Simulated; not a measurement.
# Gd4Si4Ni4, PBE: a self-consistent calculation at fixed positions

Program: an electronic-structure code (development build), plane waves with its own PAW datasets. The cell is a known structure type with other elements put in, then strained and with its atoms displaced. It was generated, and needn't be a real material.

## Input

Lengths are in Å, energies in eV and positions fractional. Keys for the starting density, mixing and convergence are left out.

```yaml
crystal:
  lattice:
    - [6.813384, -0.059893, 0.095179]
    - [-0.035316, 3.929815, -0.021698]
    - [0.109594, -0.04237, 7.794824]
  atoms:
    - { symbol: Gd, position: [0.019322, 0.250434, 0.1928] }
    - { symbol: Gd, position: [0.46021, 0.725249, 0.677279] }
    - { symbol: Gd, position: [0.526277, 0.263749, 0.319479] }
    - { symbol: Gd, position: [0.989933, 0.754858, 0.808994] }
    - { symbol: Si, position: [0.757002, 0.241951, 0.634345] }
    - { symbol: Si, position: [0.739799, 0.768932, 0.121443] }
    - { symbol: Si, position: [0.245577, 0.283574, 0.878096] }
    - { symbol: Si, position: [0.237361, 0.727402, 0.382058] }
    - { symbol: Ni, position: [0.144448, 0.276463, 0.554603] }
    - { symbol: Ni, position: [0.367507, 0.722649, 0.071579] }
    - { symbol: Ni, position: [0.632931, 0.257914, 0.936504] }
    - { symbol: Ni, position: [0.867056, 0.747237, 0.423083] }
kpoints:
  mp_grid: { grid: [3, 5, 3], shift: [0.5, 0.5, 0.0] }
magnetization:
  spin_polarized: false
scf:
  occupations: { method: fermi_dirac }
  lower_state_search: "off"
hamiltonian:
  pseudopotentials: { kind: paw }
  xc: pbe
basis:
  ecutwfc: 420
```

## Result

- Free energy: -63209.6497 eV per cell, -5267.4708 eV per atom (its zero depends on the PAW datasets)
- Energy extrapolated to zero smearing: -63208.0812 eV per cell
- Valence electrons: 160
- k-points at the start of the run: 23
- Spin: not polarised

Electrons near each atom are the smooth valence density's integral over a sphere (radii in Å: Gd 1.40, Si 1.40, Ni 1.38). The spheres may overlap, only waves up to 11 Å⁻¹ are summed, and the values aren't ionic charges.

| Atom | Electrons |
|---|---|
| Gd 1 | 16.02 |
| Gd 2 | 16.02 |
| Gd 3 | 16.02 |
| Gd 4 | 16.04 |
| Si 5 | 3.43 |
| Si 6 | 3.53 |
| Si 7 | 3.54 |
| Si 8 | 3.63 |
| Ni 9 | 17.68 |
| Ni 10 | 17.56 |
| Ni 11 | 17.53 |
| Ni 12 | 17.59 |

Long-wave Fourier components of the smooth valence density, as its integral over the cell times exp(-iG·r), in electrons:

| h k l | d, Å | Re | Im |
|---|---|---|---|
| 0 0 1 | 7.792 | -2.39 | -2.96 |
| 1 0 0 | 6.811 | -0.13 | -3.01 |
| 1 0 1 | 5.200 | -13.7 | 1.47 |
| 1 0 -1 | 5.059 | -19.3 | 2.84 |
| 0 1 0 | 3.929 | -9.28 | -0.10 |
| 0 0 2 | 3.896 | 5.43 | 1.78 |
| 0 1 -1 | 3.523 | 16.4 | 0.42 |
| 0 1 1 | 3.494 | -14.4 | -0.42 |
| 1 -1 0 | 3.430 | 1.62 | 2.90 |
| 1 0 2 | 3.423 | -34.5 | 2.45 |
| 2 0 0 | 3.405 | 30.4 | 0.46 |
| 1 1 0 | 3.378 | 5.44 | 5.42 |
| 1 0 -2 | 3.342 | 27.6 | -4.73 |
| 1 -1 1 | 3.166 | -28.2 | -2.67 |

This state isn't known to be the ground state.
